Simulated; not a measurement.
# MnNb, r2SCAN: a self-consistent calculation at fixed positions

Program: an electronic-structure code (development build), plane waves with its own PAW datasets. The system is an isolated atom, molecule or cluster in a periodic box.

## Input

Lengths are in Å, energies in eV and positions fractional. Keys for the starting density, mixing and convergence are left out.

```yaml
crystal:
  lattice:
    - [12.437545, 0.0, 0.0]
    - [0.0, 12.290107, 0.0]
    - [0.0, 0.0, 13.88233]
  atoms:
    - { symbol: Mn, position: [0.21849, 0.837971, 0.727518] }
    - { symbol: Nb, position: [0.28534, 0.920798, 0.929001] }
kpoints:
  mp_grid: { grid: [1, 1, 1], shift: [0.0, 0.0, 0.0] }
magnetization:
  spin_polarized: false
scf:
  occupations: { method: fermi_dirac }
  lower_state_search: "off"
hamiltonian:
  pseudopotentials: { kind: paw }
  xc: r2scan
basis:
  ecutwfc: 500
```

## Result

- Free energy: -8451.9548 eV per cell, -4225.9774 eV per atom (its zero depends on the PAW datasets)
- Energy extrapolated to zero smearing: -8451.8306 eV per cell
- Valence electrons: 28
- k-points at the start of the run: 1
- Spin: not polarised

Electrons near each atom are the smooth valence density's integral over a sphere (radii in Å: Mn 1.40, Nb 1.40). The spheres may overlap, only waves up to 11 Å⁻¹ are summed, and the values aren't ionic charges.

| Atom | Electrons |
|---|---|
| Mn 1 | 13.78 |
| Nb 2 | 10.90 |

Long-wave Fourier components of the smooth valence density, as its integral over the cell times exp(-iG·r), in electrons:

| h k l | d, Å | Re | Im |
|---|---|---|---|
| 0 0 1 | 13.882 | 9.28 | 20.0 |
| 1 0 0 | 12.438 | 0.16 | -26.4 |
| 0 1 0 | 12.290 | 18.5 | 18.3 |
| 1 0 1 | 9.264 | 16.3 | -6.98 |
| 1 0 -1 | 9.264 | -21.7 | -10.1 |
| 0 1 1 | 9.202 | -6.15 | 15.6 |
| 0 1 -1 | 9.202 | 22.8 | -8.54 |
| 1 1 0 | 8.742 | 16.6 | -16.3 |
| 1 -1 0 | 8.742 | -18.1 | -18.5 |
| 1 1 1 | 7.397 | 10.8 | 5.11 |
| 1 1 -1 | 7.397 | -8.54 | -23.4 |
| 1 -1 1 | 7.397 | 7.81 | -19.7 |
| 1 -1 -1 | 7.397 | -18.5 | 6.99 |
| 0 0 2 | 6.941 | -6.37 | 5.25 |

This state isn't known to be the ground state.
